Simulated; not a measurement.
# KW, r2SCAN with spin-orbit coupling: a self-consistent calculation at fixed positions

Program: an electronic-structure code (development build), plane waves with its own PAW datasets. The cell is a known structure type with other elements put in, then strained and with its atoms displaced. It was generated, and needn't be a real material.

## Input

Lengths are in Å, energies in eV and positions fractional. Keys for the starting density, mixing and convergence are left out.

```yaml
crystal:
  lattice:
    - [0.082925, 2.93404, 3.078039]
    - [3.209035, -0.068897, 3.229861]
    - [3.077027, 2.953853, 0.063112]
  atoms:
    - { symbol: K, position: [0.018545, 0.993921, 0.990678] }
    - { symbol: W, position: [0.499944, 0.49543, 0.502711] }
kpoints:
  mp_grid: { grid: [5, 5, 5], shift: [0.0, 0.0, 0.5] }
magnetization:
  noncollinear: true
  spin_orbit: true
scf:
  occupations: { method: fermi_dirac }
hamiltonian:
  pseudopotentials: { kind: paw_fr }
  xc: r2scan
basis:
  ecutwfc: 500
```

## Result

- Free energy: -11906.5189 eV per cell, -5953.2594 eV per atom (its zero depends on the PAW datasets)
- Energy extrapolated to zero smearing: -11906.4357 eV per cell
- Valence electrons: 23
- k-points at the start of the run: 63
- Spin: spinor wavefunctions, with every site's spin moment under 0.01 μB

Electrons near each atom are the smooth valence density's integral over a sphere (radii in Å: K 1.40, W 1.40). The spheres may overlap, only waves up to 11 Å⁻¹ are summed, and the values aren't ionic charges.

| Atom | Electrons |
|---|---|
| K 1 | 8.06 |
| W 2 | 11.98 |

Long-wave Fourier components of the smooth valence density, as its integral over the cell times exp(-iG·r), in electrons:

| h k l | d, Å | Re | Im |
|---|---|---|---|
| 0 1 0 | 3.672 | -2.97 | -0.03 |
| 1 1 1 | 3.562 | -2.86 | -0.21 |
| 0 0 1 | 3.474 | -2.77 | 0.47 |
| 1 0 0 | 3.444 | -2.78 | -0.65 |
| 1 1 0 | 3.116 | 12.7 | -0.18 |
| 0 1 1 | 3.096 | 12.6 | 0.58 |
| 1 0 1 | 2.977 | 12.1 | -0.40 |
| 1 2 1 | 2.276 | 8.68 | 0.27 |
| 0 1 -1 | 2.184 | 8.15 | 0.14 |
| 1 -1 0 | 2.162 | 8.00 | -0.66 |
| 1 1 2 | 2.130 | 7.87 | 0.11 |
| 1 0 -1 | 2.124 | 7.79 | -0.50 |
| 2 1 1 | 2.123 | 7.80 | -0.39 |
| 1 2 0 | 1.925 | -0.92 | -0.33 |

A later search on this cell and these settings reached a state 696 meV per atom lower, so the state above isn't the ground state.
